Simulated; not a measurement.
# P2Li2Be2, PBE: a self-consistent calculation at fixed positions

Program: an electronic-structure code (development build), plane waves with its own PAW datasets. The cell is a known structure type with other elements put in, at an estimated volume. It was generated, and needn't be a real material.

## Input

Lengths are in Å, energies in eV and positions fractional. Keys for the starting density, mixing and convergence are left out.

```yaml
crystal:
  lattice:
    - [3.630733, 0.0, 0.0]
    - [0.0, 3.630733, 0.0]
    - [0.0, 0.0, 6.022814]
  atoms:
    - { symbol: P, position: [0.0, 0.5, 0.7783] }
    - { symbol: P, position: [0.5, 0.0, 0.2217] }
    - { symbol: Li, position: [0.0, 0.5, 0.353] }
    - { symbol: Li, position: [0.5, 0.0, 0.647] }
    - { symbol: Be, position: [0.0, 0.0, 0.0] }
    - { symbol: Be, position: [0.5, 0.5, 0.0] }
kpoints:
  mp_grid: { grid: [5, 5, 3], shift: [0.5, 0.5, 0.5] }
magnetization:
  spin_polarized: false
scf:
  occupations: { method: fermi_dirac }
  lower_state_search: "off"
hamiltonian:
  pseudopotentials: { kind: paw }
  xc: pbe
basis:
  ecutwfc: 420
```

## Result

- Free energy: -2109.8744 eV per cell, -351.6457 eV per atom (its zero depends on the PAW datasets)
- Energy extrapolated to zero smearing: -2109.8743 eV per cell
- Valence electrons: 20
- k-points at the start of the run: 12
- Spin: not polarised

Electrons near each atom are the smooth valence density's integral over a sphere (radii in Å: P 1.39, Li 1.40, Be 1.31). The spheres may overlap, only waves up to 11 Å⁻¹ are summed, and the values aren't ionic charges.

| Atom | Electrons |
|---|---|
| P 1 | 4.73 |
| P 2 | 4.73 |
| Li 3 | 2.77 |
| Li 4 | 2.77 |
| Be 5 | 2.15 |
| Be 6 | 2.15 |

Long-wave Fourier components of the smooth valence density, as its integral over the cell times exp(-iG·r), in electrons:

| h k l | d, Å | Re | Im |
|---|---|---|---|
| 0 0 1 | 6.023 | 1.28 | 0.00 |
| 0 1 1 | 3.109 | 0.00 | -0.94 |
| 0 1 -1 | 3.109 | 0.00 | 0.94 |
| 1 0 1 | 3.109 | 0.00 | 0.94 |
| 1 0 -1 | 3.109 | 0.00 | -0.94 |
| 0 0 2 | 3.011 | -3.36 | 0.00 |
| 1 1 0 | 2.567 | -5.12 | 0.00 |
| 1 -1 0 | 2.567 | -5.12 | 0.00 |
| 1 1 1 | 2.362 | 2.12 | 0.00 |
| 1 1 -1 | 2.362 | 2.12 | 0.00 |
| 1 -1 1 | 2.362 | 2.12 | 0.00 |
| 1 -1 -1 | 2.362 | 2.12 | 0.00 |
| 0 1 2 | 2.318 | 0.00 | -3.69 |
| 0 1 -2 | 2.318 | 0.00 | 3.69 |

This state isn't known to be the ground state.
